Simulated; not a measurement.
# OsCaBa2O6, PBE +U: a self-consistent calculation at fixed positions

Program: an electronic-structure code (development build), plane waves with its own PAW datasets. The cell is a known structure type with other elements put in, at an estimated volume. It was generated, and needn't be a real material.

## Input

Lengths are in Å, energies in eV and positions fractional. Keys for the starting density, mixing and convergence are left out.

```yaml
crystal:
  lattice:
    - [0.0, 4.20236344, 4.20236344]
    - [4.20236344, 0.0, 4.20236344]
    - [4.20236344, 4.20236344, 0.0]
  atoms:
    - { symbol: Os, position: [0.0, 0.0, 0.0], spin: 2.0 }
    - { symbol: Ca, position: [0.5, 0.5, 0.5] }
    - { symbol: Ba, position: [0.25, 0.25, 0.25] }
    - { symbol: Ba, position: [0.75, 0.75, 0.75] }
    - { symbol: O, position: [0.771275918, 0.228724082, 0.228724082] }
    - { symbol: O, position: [0.228724082, 0.771275918, 0.771275918] }
    - { symbol: O, position: [0.228724082, 0.771275918, 0.228724082] }
    - { symbol: O, position: [0.771275918, 0.228724082, 0.771275918] }
    - { symbol: O, position: [0.228724082, 0.228724082, 0.771275918] }
    - { symbol: O, position: [0.771275918, 0.771275918, 0.228724082] }
kpoints:
  mp_grid: { grid: [4, 4, 4], shift: [0.0, 0.0, 0.0] }
magnetization:
  spin_polarized: true
scf:
  occupations: { method: fermi_dirac }
hamiltonian:
  pseudopotentials: { kind: paw }
  xc: pbe
  hubbard:
    projectors: all-electron-ortho-atomic
    sites: [{ species: Os, l: d, u_eff: 2.57 }]
basis:
  ecutwfc: 420
```

## Result

- Free energy: -28510.5333 eV per cell, -2851.0533 eV per atom (its zero depends on the PAW datasets)
- Energy extrapolated to zero smearing: -28510.4717 eV per cell
- Valence electrons: 82
- k-points at the start of the run: 8
- Spin: collinear
- Total spin moment of the cell: about 2.0 μB

Electrons near each atom are the smooth valence density's integral over a sphere (radii in Å: Os 1.40, Ca 1.40, Ba 1.40, O 0.95). The spheres may overlap, only waves up to 11 Å⁻¹ are summed, and the values aren't ionic charges. The spin moments are the program's own, from other spheres that don't overlap.

| Atom | Electrons | Spin moment, μB |
|---|---|---|
| Os 1 | 15.81 | 0.93 |
| Ca 2 | 8.79 | 0.01 |
| Ba 3 | 7.35 | 0.01 |
| Ba 4 | 7.35 | 0.01 |
| O 5 | 5.70 | 0.05 |
| O 6 | 5.70 | 0.05 |
| O 7 | 5.70 | 0.05 |
| O 8 | 5.70 | 0.05 |
| O 9 | 5.70 | 0.05 |
| O 10 | 5.70 | 0.05 |

Eigenvalues of the Hubbard occupation matrices (spin up; spin down):

- Os 1 5d: 0.48 0.48 0.85 0.85 0.85; 0.41 0.41 0.41 0.45 0.45

Long-wave Fourier components of the smooth valence density, as its integral over the cell times exp(-iG·r), in electrons:

| h k l | d, Å | Re | Im |
|---|---|---|---|
| 0 0 1 | 4.853 | 9.01 | 0.00 |
| 0 1 0 | 4.853 | 9.01 | 0.00 |
| 1 0 0 | 4.853 | 9.01 | 0.00 |
| 1 1 1 | 4.853 | 9.01 | 0.00 |
| 0 1 1 | 4.202 | 18.5 | 0.00 |
| 1 0 1 | 4.202 | 18.5 | 0.00 |
| 1 1 0 | 4.202 | 18.5 | 0.00 |
| 0 1 -1 | 2.971 | 12.7 | 0.00 |
| 1 0 -1 | 2.971 | 12.7 | 0.00 |
| 1 1 2 | 2.971 | 12.7 | 0.00 |
| 1 2 1 | 2.971 | 12.7 | 0.00 |
| 1 -1 0 | 2.971 | 12.7 | 0.00 |
| 2 1 1 | 2.971 | 12.7 | 0.00 |
| 0 1 2 | 2.534 | 1.45 | 0.00 |

This state isn't known to be the ground state.
